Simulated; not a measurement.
# Zn2F4AsLa, PBEsol: a self-consistent calculation at fixed positions

Program: an electronic-structure code (development build), plane waves with its own PAW datasets. The cell is a stack of two films. It was generated, and needn't be a real material.

## Input

Lengths are in Å, energies in eV and positions fractional. Keys for the starting density, mixing and convergence are left out.

```yaml
crystal:
  lattice:
    - [4.187261, 0.00251, -0.001359]
    - [-0.002037, -3.397173, 0.00016]
    - [-0.00269, -0.000389, 8.289731]
  atoms:
    - { symbol: Zn, position: [0.741394, 0.24372, 0.151423] }
    - { symbol: Zn, position: [0.257624, 0.758196, 0.452559] }
    - { symbol: F, position: [0.055511, 0.14401, 0.343057] }
    - { symbol: F, position: [0.966437, 0.601074, 0.014325] }
    - { symbol: F, position: [0.43667, 0.238783, 0.578816] }
    - { symbol: F, position: [0.562931, 0.652968, 0.265597] }
    - { symbol: As, position: [0.363726, 0.029743, 0.880153] }
    - { symbol: La, position: [0.894248, 0.496166, 0.730206] }
kpoints:
  mp_grid: { grid: [4, 5, 2], shift: [0.0, 0.0, 0.5] }
magnetization:
  spin_polarized: false
scf:
  occupations: { method: fermi_dirac, width: 0.0176 }
  lower_state_search: "off"
hamiltonian:
  pseudopotentials: { kind: paw }
  xc: pbesol
basis:
  ecutwfc: 420
```

## Result

- Free energy: -20739.4443 eV per cell, -2592.4305 eV per atom (its zero depends on the PAW datasets)
- Energy extrapolated to zero smearing: -20739.4440 eV per cell
- Valence electrons: 78
- k-points at the start of the run: 20
- Spin: not polarised

Electrons near each atom are the smooth valence density's integral over a sphere (radii in Å: Zn 1.40, F 0.96, As 1.40, La 1.40). The spheres may overlap, only waves up to 11 Å⁻¹ are summed, and the values aren't ionic charges.

| Atom | Electrons |
|---|---|
| Zn 1 | 11.56 |
| Zn 2 | 11.68 |
| F 3 | 6.73 |
| F 4 | 6.70 |
| F 5 | 6.70 |
| F 6 | 6.72 |
| As 7 | 14.05 |
| La 8 | 8.39 |

Long-wave Fourier components of the smooth valence density, as its integral over the cell times exp(-iG·r), in electrons:

| h k l | d, Å | Re | Im |
|---|---|---|---|
| 0 0 1 | 8.290 | 1.40 | -3.27 |
| 1 0 0 | 4.187 | -3.53 | -6.13 |
| 0 0 2 | 4.145 | 0.53 | 7.38 |
| 1 0 -1 | 3.739 | -7.04 | 14.3 |
| 1 0 1 | 3.736 | 11.3 | 9.17 |
| 0 1 0 | 3.397 | 2.66 | -4.24 |
| 0 1 1 | 3.144 | 2.16 | -1.30 |
| 0 1 -1 | 3.143 | 0.62 | -7.68 |
| 1 0 -2 | 2.947 | -18.4 | -13.6 |
| 1 0 2 | 2.945 | 22.0 | -13.8 |
| 0 0 3 | 2.763 | -6.37 | 3.22 |
| 1 -1 0 | 2.640 | -15.9 | -13.1 |
| 1 1 0 | 2.637 | 1.75 | -10.8 |
| 0 1 2 | 2.627 | -9.13 | 19.0 |

This state isn't known to be the ground state.
